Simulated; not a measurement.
# F6TiRb2K, r2SCAN: a self-consistent calculation at fixed positions

Program: an electronic-structure code (development build), plane waves with its own PAW datasets. The cell is a slab in vacuum. It was generated, and needn't be a real material.

## Input

Lengths are in Å, energies in eV and positions fractional. Keys for the starting density, mixing and convergence are left out.

```yaml
crystal:
  lattice:
    - [6.073043, 0.0, 0.0]
    - [3.157897, 5.300401, 0.0]
    - [0.0, 0.0, 20.92330359]
  atoms:
    - { symbol: F, position: [0.842239, 0.251087, 0.40648134] }
    - { symbol: F, position: [0.257168, 0.803832, 0.41335513] }
    - { symbol: F, position: [0.45819, 0.991231, 0.53404994] }
    - { symbol: F, position: [0.039992, 0.432316, 0.54874565] }
    - { symbol: F, position: [0.454271, 0.425398, 0.53849792] }
    - { symbol: F, position: [0.740298, 0.833377, 0.4062456] }
    - { symbol: Ti, position: [0.305953, 0.269645, 0.5937544] }
    - { symbol: Rb, position: [0.316694, 0.277979, 0.40702514] }
    - { symbol: Rb, position: [0.977485, 0.948914, 0.52887667] }
    - { symbol: K, position: [0.601067, 0.645574, 0.48526231] }
kpoints:
  mp_grid: { grid: [4, 4, 1], shift: [0.5, 0.5, 0.0] }
magnetization:
  spin_polarized: false
scf:
  occupations: { method: fermi_dirac, width: 0.0285 }
  lower_state_search: "off"
hamiltonian:
  pseudopotentials: { kind: paw }
  xc: r2scan
efield:
  axis: 3
  dipole_correction: true
basis:
  ecutwfc: 500
```

## Result

- Free energy: -15464.3264 eV per cell, -1546.4326 eV per atom (its zero depends on the PAW datasets)
- Energy extrapolated to zero smearing: -15464.2944 eV per cell
- Valence electrons: 81
- k-points at the start of the run: 8
- Spin: not polarised

Electrons near each atom are the smooth valence density's integral over a sphere (radii in Å: F 0.96, Ti 1.40, Rb 1.40, K 1.40). The spheres may overlap, only waves up to 11 Å⁻¹ are summed, and the values aren't ionic charges.

| Atom | Electrons |
|---|---|
| F 1 | 6.56 |
| F 2 | 6.60 |
| F 3 | 6.75 |
| F 4 | 6.80 |
| F 5 | 6.72 |
| F 6 | 6.60 |
| Ti 7 | 11.70 |
| Rb 8 | 7.45 |
| Rb 9 | 7.45 |
| K 10 | 8.12 |

Long-wave Fourier components of the smooth valence density, as the integral over the cell of the density times exp(-iG·r), in electrons:

| h k l | d, Å | Re | Im |
|---|---|---|---|
| 0 0 1 | 20.923 | -72.4 | -3.90 |
| 0 0 2 | 10.462 | 50.0 | 5.22 |
| 0 0 3 | 6.974 | -22.0 | -2.16 |
| 1 1 0 | 5.321 | -10.2 | 2.00 |
| 0 1 0 | 5.300 | -0.21 | -8.24 |
| 0 0 4 | 5.231 | -2.56 | -5.22 |
| 1 0 0 | 5.217 | -8.58 | -9.51 |
| 1 1 1 | 5.157 | 4.79 | -6.95 |
| 1 1 -1 | 5.157 | 11.8 | 4.82 |
| 0 1 1 | 5.138 | 6.69 | 2.74 |
| 0 1 -1 | 5.138 | -5.70 | 9.42 |
| 1 0 1 | 5.062 | 14.7 | 6.57 |
| 1 0 -1 | 5.062 | 1.47 | 9.12 |
| 1 1 2 | 4.743 | 2.60 | 8.62 |

This state isn't known to be the ground state.
